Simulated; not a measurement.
# Cs3AlF6, a composed functional: a self-consistent calculation at fixed positions

Program: an electronic-structure code (development build), plane waves with its own PAW datasets. The cell is a slab in vacuum. It was generated, and needn't be a real material.

## Input

Lengths are in Å, energies in eV and positions fractional. Keys for the starting density, mixing and convergence are left out.

```yaml
crystal:
  lattice:
    - [6.577393, 0.0, 0.0]
    - [3.475809, 5.545676, 0.0]
    - [0.0, 0.0, 21.14913059]
  atoms:
    - { symbol: Cs, position: [0.301794, 0.290474, 0.40190777] }
    - { symbol: Cs, position: [0.977391, 0.955084, 0.53408374] }
    - { symbol: Cs, position: [0.296496, 0.310234, 0.59809223] }
    - { symbol: Al, position: [0.625708, 0.623709, 0.46837776] }
    - { symbol: F, position: [0.373937, 0.752315, 0.4167245] }
    - { symbol: F, position: [0.491447, 0.885486, 0.51963803] }
    - { symbol: F, position: [0.909095, 0.493, 0.51843271] }
    - { symbol: F, position: [0.762554, 0.357597, 0.41779234] }
    - { symbol: F, position: [0.53393, 0.495293, 0.51980314] }
    - { symbol: F, position: [0.732714, 0.77051, 0.42159415] }
kpoints:
  mp_grid: { grid: [3, 3, 1], shift: [0.0, 0.5, 0.0] }
magnetization:
  spin_polarized: false
scf:
  occupations: { method: fermi_dirac, width: 0.0211 }
  lower_state_search: "off"
hamiltonian:
  pseudopotentials: { kind: paw }
  xc:
    exchange: { pbe: { weight: 1.0, kappa: 1.154, mu: 0.1642 } }
    correlation: pbesol
efield:
  axis: 3
  dipole_correction: true
  amplitude: 0.087
basis:
  ecutwfc: 420
```

## Result

- Free energy: -22268.6253 eV per cell, -2226.8625 eV per atom (its zero depends on the PAW datasets)
- Energy extrapolated to zero smearing: -22268.6253 eV per cell
- Valence electrons: 72
- k-points at the start of the run: 5
- Spin: not polarised

Electrons near each atom are the smooth valence density's integral over a sphere (radii in Å: Cs 1.40, Al 1.40, F 0.96). The spheres may overlap, only waves up to 11 Å⁻¹ are summed, and the values aren't ionic charges.

| Atom | Electrons |
|---|---|
| Cs 1 | 6.68 |
| Cs 2 | 6.67 |
| Cs 3 | 6.69 |
| Al 4 | 5.21 |
| F 5 | 6.75 |
| F 6 | 6.74 |
| F 7 | 6.72 |
| F 8 | 6.73 |
| F 9 | 6.79 |
| F 10 | 6.76 |

Long-wave Fourier components of the smooth valence density, as its integral over the cell times exp(-iG·r), in electrons:

| h k l | d, Å | Re | Im |
|---|---|---|---|
| 0 0 1 | 21.149 | -64.9 | -6.72 |
| 0 0 2 | 10.575 | 46.4 | 10.7 |
| 0 0 3 | 7.050 | -23.5 | -10.2 |
| 1 1 0 | 5.741 | -5.27 | -10.8 |
| 1 0 0 | 5.573 | -11.3 | 3.52 |
| 0 1 0 | 5.546 | -10.6 | 3.21 |
| 1 1 1 | 5.540 | -0.65 | 10.2 |
| 1 1 -1 | 5.540 | 8.50 | 11.6 |
| 1 0 1 | 5.389 | 13.6 | -1.63 |
| 1 0 -1 | 5.389 | 6.32 | -7.65 |
| 0 1 1 | 5.364 | 12.7 | -2.68 |
| 0 1 -1 | 5.364 | 6.33 | -5.94 |
| 0 0 4 | 5.287 | 3.93 | 4.88 |
| 1 1 2 | 5.045 | 6.75 | -9.80 |

This state isn't known to be the ground state.
